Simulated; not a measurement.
# Nd2Pd2K2P6, r2SCAN: a self-consistent calculation at fixed positions

Program: an electronic-structure code (development build), plane waves with its own PAW datasets. The cell is a known structure type with other elements put in, at an estimated volume. It was generated, and needn't be a real material.

## Input

Lengths are in Å, energies in eV and positions fractional. Keys for the starting density, mixing and convergence are left out.

```yaml
crystal:
  lattice:
    - [0.0, 4.28165, 0.0]
    - [7.167184, -2.140825, 0.0]
    - [2.066848, 0.0, -7.729777]
  atoms:
    - { symbol: Nd, position: [0.65034, 0.30068, 0.92053] }
    - { symbol: Nd, position: [0.34966, 0.69932, 0.07947] }
    - { symbol: Pd, position: [0.00657, 0.01314, 0.22218] }
    - { symbol: Pd, position: [0.99343, 0.98686, 0.77782] }
    - { symbol: K, position: [0.35705, 0.7141, 0.56401] }
    - { symbol: K, position: [0.64295, 0.2859, 0.43599] }
    - { symbol: P, position: [0.8318, 0.6636, 0.8674] }
    - { symbol: P, position: [0.1682, 0.3364, 0.1326] }
    - { symbol: P, position: [0.4937, 0.9874, 0.8019] }
    - { symbol: P, position: [0.5063, 0.0126, 0.1981] }
    - { symbol: P, position: [0.1516, 0.3032, 0.7212] }
    - { symbol: P, position: [0.8484, 0.6968, 0.2788] }
kpoints:
  mp_grid: { grid: [5, 3, 3], shift: [0.0, 0.5, 0.5] }
magnetization:
  spin_polarized: false
scf:
  occupations: { method: gaussian, width: 0.2491 }
  lower_state_search: standard
hamiltonian:
  pseudopotentials: { kind: paw }
  xc: r2scan
basis:
  ecutwfc: 500
```

## Result

- Free energy: -36301.2229 eV per cell, -3025.1019 eV per atom (its zero depends on the PAW datasets)
- Energy extrapolated to zero smearing: -36301.0222 eV per cell
- Valence electrons: 112
- k-points at the start of the run: 23
- Spin: not polarised

Electrons near each atom are the smooth valence density's integral over a sphere (radii in Å: Nd 1.40, Pd 1.40, K 1.40, P 1.39). The spheres may overlap, only waves up to 11 Å⁻¹ are summed, and the values aren't ionic charges.

| Atom | Electrons |
|---|---|
| Nd 1 | 11.90 |
| Nd 2 | 11.90 |
| Pd 3 | 18.09 |
| Pd 4 | 18.09 |
| K 5 | 7.94 |
| K 6 | 7.94 |
| P 7 | 4.81 |
| P 8 | 4.81 |
| P 9 | 5.26 |
| P 10 | 5.26 |
| P 11 | 4.80 |
| P 12 | 4.80 |

Long-wave Fourier components of the smooth valence density, as its integral over the cell times exp(-iG·r), in electrons:

| h k l | d, Å | Re | Im |
|---|---|---|---|
| 0 0 1 | 7.730 | 19.6 | 0.00 |
| 0 1 0 | 6.924 | 23.0 | 0.00 |
| 0 1 1 | 5.982 | 6.36 | 0.00 |
| 0 1 -1 | 4.601 | -0.18 | 0.00 |
| 1 0 0 | 4.091 | 10.1 | 0.00 |
| 1 -1 0 | 4.091 | 10.1 | 0.00 |
| 0 0 2 | 3.865 | -17.8 | 0.00 |
| 0 1 2 | 3.821 | -17.8 | 0.00 |
| 1 0 1 | 3.735 | -0.34 | 0.00 |
| 1 -1 -1 | 3.735 | -0.34 | 0.00 |
| 0 2 1 | 3.517 | -3.58 | 0.00 |
| 1 0 -1 | 3.507 | 5.17 | 0.00 |
| 1 -1 1 | 3.507 | 5.17 | 0.00 |
| 0 2 0 | 3.462 | 1.58 | 0.00 |

This state isn't known to be the ground state.
